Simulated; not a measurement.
# Sr2Br4O8, r2SCAN: a self-consistent calculation at fixed positions

Program: an electronic-structure code (development build), plane waves with its own PAW datasets. The cell is a known structure type with other elements put in, at an estimated volume. It was generated, and needn't be a real material.

## Input

Lengths are in Å, energies in eV and positions fractional. Keys for the starting density, mixing and convergence are left out.

```yaml
crystal:
  lattice:
    - [6.150457, 0.0, 0.0]
    - [3.075228, -6.557803, 0.0]
    - [0.0, 0.0, -6.149222]
  atoms:
    - { symbol: Sr, position: [0.25, 0.5, 0.75] }
    - { symbol: Sr, position: [0.75, 0.5, 0.25] }
    - { symbol: Br, position: [0.5746, 0.8508, 0.75] }
    - { symbol: Br, position: [0.9254, 0.1492, 0.75] }
    - { symbol: Br, position: [0.4254, 0.1492, 0.25] }
    - { symbol: Br, position: [0.0746, 0.8508, 0.25] }
    - { symbol: O, position: [0.489, 0.7106, 0.8995] }
    - { symbol: O, position: [0.011, 0.2894, 0.8995] }
    - { symbol: O, position: [0.6996, 0.2894, 0.6005] }
    - { symbol: O, position: [0.8004, 0.7106, 0.6005] }
    - { symbol: O, position: [0.511, 0.2894, 0.1005] }
    - { symbol: O, position: [0.989, 0.7106, 0.1005] }
    - { symbol: O, position: [0.3004, 0.7106, 0.3995] }
    - { symbol: O, position: [0.1996, 0.2894, 0.3995] }
kpoints:
  mp_grid: { grid: [3, 3, 3], shift: [0.0, 0.0, 0.0] }
magnetization:
  spin_polarized: false
scf:
  occupations: { method: fermi_dirac }
  lower_state_search: "off"
hamiltonian:
  pseudopotentials: { kind: paw }
  xc: r2scan
basis:
  ecutwfc: 500
```

## Result

- Free energy: -22819.3407 eV per cell, -1629.9529 eV per atom (its zero depends on the PAW datasets)
- Energy extrapolated to zero smearing: -22819.3407 eV per cell
- Valence electrons: 96
- k-points at the start of the run: 8
- Spin: not polarised

Electrons near each atom are the smooth valence density's integral over a sphere (radii in Å: Sr 1.40, Br 1.40, O 0.95). The spheres may overlap, only waves up to 11 Å⁻¹ are summed, and the values aren't ionic charges.

| Atom | Electrons |
|---|---|
| Sr 1 | 7.95 |
| Sr 2 | 7.95 |
| Br 3 | 7.85 |
| Br 4 | 7.85 |
| Br 5 | 7.85 |
| Br 6 | 7.85 |
| O 7 | 5.84 |
| O 8 | 5.84 |
| O 9 | 5.84 |
| O 10 | 5.84 |
| O 11 | 5.84 |
| O 12 | 5.84 |
| O 13 | 5.84 |
| O 14 | 5.84 |

Long-wave Fourier components of the smooth valence density, as its integral over the cell times exp(-iG·r), in electrons:

| h k l | d, Å | Re | Im |
|---|---|---|---|
| 0 1 0 | 6.558 | -14.0 | 0.00 |
| 1 0 1 | 4.128 | -5.60 | 0.00 |
| 1 0 -1 | 4.128 | 5.60 | 0.00 |
| 1 1 1 | 4.128 | 5.60 | 0.00 |
| 1 1 -1 | 4.128 | -5.60 | 0.00 |
| 0 2 0 | 3.279 | -26.2 | 0.00 |
| 1 2 1 | 3.083 | 25.2 | 0.00 |
| 1 2 -1 | 3.083 | -25.2 | 0.00 |
| 1 -1 1 | 3.083 | -25.2 | 0.00 |
| 1 -1 -1 | 3.083 | 25.2 | 0.00 |
| 2 1 0 | 3.075 | 6.47 | 0.00 |
| 0 0 2 | 3.075 | -9.13 | 0.00 |
| 2 0 0 | 2.784 | 0.02 | 0.00 |
| 2 2 0 | 2.784 | 0.02 | 0.00 |

This state isn't known to be the ground state.
